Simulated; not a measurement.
# V2Cl6, a composed functional: a self-consistent calculation at fixed positions

Program: an electronic-structure code (development build), plane waves with its own PAW datasets. The cell is a known structure type with other elements put in, at an estimated volume. It was generated, and needn't be a real material.

## Input

Lengths are in Å, energies in eV and positions fractional. Keys for the starting density, mixing and convergence are left out.

```yaml
crystal:
  lattice:
    - [3.550957, 6.150437, 0.0]
    - [-3.550957, 6.150437, 0.0]
    - [0.0, 0.0, 4.030418]
  atoms:
    - { symbol: V, position: [0.3333, 0.3334, 0.25] }
    - { symbol: V, position: [0.6666, 0.6667, 0.75] }
    - { symbol: Cl, position: [0.3882, 0.9136, 0.25] }
    - { symbol: Cl, position: [0.0864, 0.3018, 0.75] }
    - { symbol: Cl, position: [0.6982, 0.3882, 0.25] }
    - { symbol: Cl, position: [0.6118, 0.0864, 0.75] }
    - { symbol: Cl, position: [0.9136, 0.6982, 0.25] }
    - { symbol: Cl, position: [0.3018, 0.6118, 0.75] }
kpoints:
  mp_grid: { grid: [3, 3, 5], shift: [0.0, 0.0, 0.0] }
magnetization:
  spin_polarized: false
scf:
  occupations: { method: fermi_dirac }
  lower_state_search: "off"
hamiltonian:
  pseudopotentials: { kind: paw }
  xc: { exchange: { pbe: 0.53, slater: 0.47 }, correlation: pbe }
basis:
  ecutwfc: 420
```

## Result

- Free energy: -12082.7839 eV per cell, -1510.3480 eV per atom (its zero depends on the PAW datasets)
- Energy extrapolated to zero smearing: -12082.5266 eV per cell
- Valence electrons: 68
- k-points at the start of the run: 15
- Spin: not polarised

Electrons near each atom are the smooth valence density's integral over a sphere (radii in Å: V 1.40, Cl 1.28). The spheres may overlap, only waves up to 11 Å⁻¹ are summed, and the values aren't ionic charges.

| Atom | Electrons |
|---|---|
| V 1 | 11.47 |
| V 2 | 11.47 |
| Cl 3 | 6.09 |
| Cl 4 | 6.09 |
| Cl 5 | 6.09 |
| Cl 6 | 6.09 |
| Cl 7 | 6.09 |
| Cl 8 | 6.09 |

Long-wave Fourier components of the smooth valence density, as the integral over the cell of the density times exp(-iG·r), in electrons:

| h k l | d, Å | Re | Im |
|---|---|---|---|
| 0 1 0 | 6.150 | -13.9 | 0.00 |
| 1 0 0 | 6.150 | -13.9 | 0.00 |
| 1 1 0 | 6.150 | -13.9 | 0.00 |
| 1 -1 0 | 3.551 | 8.58 | 0.01 |
| 1 2 0 | 3.551 | 8.58 | -0.01 |
| 2 1 0 | 3.551 | 8.58 | 0.01 |
| 0 1 1 | 3.371 | -8.66 | 0.01 |
| 0 1 -1 | 3.371 | 8.66 | -0.01 |
| 1 0 1 | 3.371 | -8.66 | 0.00 |
| 1 0 -1 | 3.371 | 8.66 | 0.00 |
| 1 1 1 | 3.371 | 8.66 | 0.00 |
| 1 1 -1 | 3.371 | -8.66 | 0.00 |
| 0 2 0 | 3.075 | -9.34 | 0.01 |
| 2 0 0 | 3.075 | -9.34 | -0.01 |

This state isn't known to be the ground state.
